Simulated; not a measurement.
# CoGe2, PBE0: a self-consistent calculation at fixed positions

Program: an electronic-structure code (development build), plane waves with its own PAW datasets. The cell is a known structure type with other elements put in, then strained and with its atoms displaced. It was generated, and needn't be a real material.

## Input

Lengths are in Å, energies in eV and positions fractional. Keys for the starting density, mixing and convergence are left out.

```yaml
crystal:
  lattice:
    - [0.015165, 2.690053, 2.721231]
    - [2.802178, -0.046516, 2.782912]
    - [2.76902, 2.718576, -0.013358]
  atoms:
    - { symbol: Co, position: [0.048462, 0.07881, 0.923104] }
    - { symbol: Ge, position: [0.269097, 0.314854, 0.25306] }
    - { symbol: Ge, position: [0.760652, 0.745128, 0.725766] }
kpoints:
  mp_grid: { grid: [4, 3, 3], shift: [0, 0, 0] }
magnetization:
  spin_polarized: false
scf:
  occupations: { method: methfessel_paxton, width: 0.1259 }
hamiltonian:
  pseudopotentials: { kind: paw }
  xc: pbe0
basis:
  ecutwfc: 420
```

## Result

The hybrid ran on the mesh above. Its free energy and density were then corrected to a 6×6×6 mesh, by adding the change that a PBE run showed between the two meshes.

- Free energy: -13715.0888 eV per cell, -4571.6963 eV per atom (its zero depends on the PAW datasets)
- Valence electrons: 45
- k-points at the start of the run: 19
- Spin: not polarised

Electrons near each atom are the smooth valence density's integral over a sphere (radii in Å: Co 1.39, Ge 1.40). The spheres may overlap, only waves up to 11 Å⁻¹ are summed, and the values aren't ionic charges.

| Atom | Electrons |
|---|---|
| Co 1 | 17.69 |
| Ge 2 | 13.44 |
| Ge 3 | 13.44 |

Long-wave Fourier components of the smooth valence density, as its integral over the cell times exp(-iG·r), in electrons:

| h k l | d, Å | Re | Im |
|---|---|---|---|
| 0 1 0 | 3.235 | 7.33 | -5.51 |
| 0 0 1 | 3.184 | 9.91 | 6.05 |
| 1 1 1 | 3.162 | 18.8 | -5.47 |
| 1 0 0 | 3.140 | 11.9 | -3.89 |
| 0 1 1 | 2.778 | -5.25 | 2.01 |
| 1 1 0 | 2.758 | -8.67 | -3.80 |
| 1 0 1 | 2.727 | -6.25 | 2.66 |
| 1 2 1 | 1.974 | 17.8 | -11.7 |
| 0 1 -1 | 1.966 | 19.0 | -11.4 |
| 1 -1 0 | 1.952 | 23.0 | 3.10 |
| 1 0 -1 | 1.940 | 20.5 | -8.83 |
| 1 1 2 | 1.940 | 22.1 | -0.36 |
| 2 1 1 | 1.913 | 20.1 | -9.36 |
| 0 2 1 | 1.686 | 13.1 | -5.79 |

This state isn't known to be the ground state.
